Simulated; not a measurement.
# RhLa2In8, r2SCAN: a self-consistent calculation at fixed positions

Program: an electronic-structure code (development build), plane waves with its own PAW datasets. The cell is a crystal's, with a point defect. It was generated, and needn't be a real material.

## Input

Lengths are in Å, energies in eV and positions fractional. Keys for the starting density, mixing and convergence are left out.

```yaml
crystal:
  lattice:
    - [4.798701, -0.051661, 0.005151]
    - [-0.051661, 4.659246, -0.032963]
    - [0.013533, -0.08661, 12.383522]
  atoms:
    - { symbol: Rh, position: [0.015988, 0.000558, 0.003109] }
    - { symbol: La, position: [0.98454, 0.994509, 0.304559] }
    - { symbol: In, position: [0.003033, 0.995666, 0.684429] }
    - { symbol: In, position: [0.503021, 0.005618, 0.506561] }
    - { symbol: In, position: [0.008959, 0.486624, 0.49492] }
    - { symbol: In, position: [0.483551, 0.983849, 0.114784] }
    - { symbol: In, position: [0.99616, 0.503043, 0.117487] }
    - { symbol: In, position: [0.516286, 0.992718, 0.8856] }
    - { symbol: In, position: [0.002879, 0.503344, 0.880839] }
    - { symbol: In, position: [0.504998, 0.503571, 0.300362] }
    - { symbol: La, position: [0.492071, 0.505315, 0.692643] }
kpoints:
  mp_grid: { grid: [4, 4, 2], shift: [0.5, 0.0, 0.5] }
magnetization:
  spin_polarized: false
scf:
  occupations: { method: fermi_dirac }
  lower_state_search: "off"
hamiltonian:
  pseudopotentials: { kind: paw }
  xc: r2scan
basis:
  ecutwfc: 500
```

## Result

- Free energy: -63844.0521 eV per cell, -5804.0047 eV per atom (its zero depends on the PAW datasets)
- Energy extrapolated to zero smearing: -63843.9601 eV per cell
- Valence electrons: 143
- k-points at the start of the run: 16
- Spin: not polarised

Electrons near each atom are the smooth valence density's integral over a sphere (radii in Å: Rh 1.40, La 1.40, In 1.40). The spheres may overlap, only waves up to 11 Å⁻¹ are summed, and the values aren't ionic charges.

| Atom | Electrons |
|---|---|
| Rh 1 | 16.34 |
| La 2 | 8.25 |
| In 3 | 11.46 |
| In 4 | 11.47 |
| In 5 | 11.46 |
| In 6 | 11.53 |
| In 7 | 11.53 |
| In 8 | 11.50 |
| In 9 | 11.49 |
| In 10 | 11.46 |
| La 11 | 8.26 |

Long-wave Fourier components of the smooth valence density, as its integral over the cell times exp(-iG·r), in electrons:

| h k l | d, Å | Re | Im |
|---|---|---|---|
| 0 0 1 | 12.383 | 12.8 | -0.61 |
| 0 0 2 | 6.191 | 12.9 | -2.58 |
| 1 0 0 | 4.798 | 14.2 | -1.29 |
| 0 1 0 | 4.658 | 14.0 | 1.61 |
| 1 0 1 | 4.477 | 13.0 | 4.04 |
| 1 0 -1 | 4.471 | 12.4 | -6.24 |
| 0 1 -1 | 4.380 | 12.9 | -4.32 |
| 0 1 1 | 4.340 | 13.4 | 8.65 |
| 0 0 3 | 4.128 | -0.43 | 2.08 |
| 1 0 2 | 3.796 | 10.5 | -6.00 |
| 1 0 -2 | 3.789 | 15.1 | 2.13 |
| 0 1 -2 | 3.748 | 13.9 | 5.17 |
| 0 1 2 | 3.697 | 14.9 | -8.23 |
| 1 -1 0 | 3.379 | -12.0 | 0.96 |

This state isn't known to be the ground state.
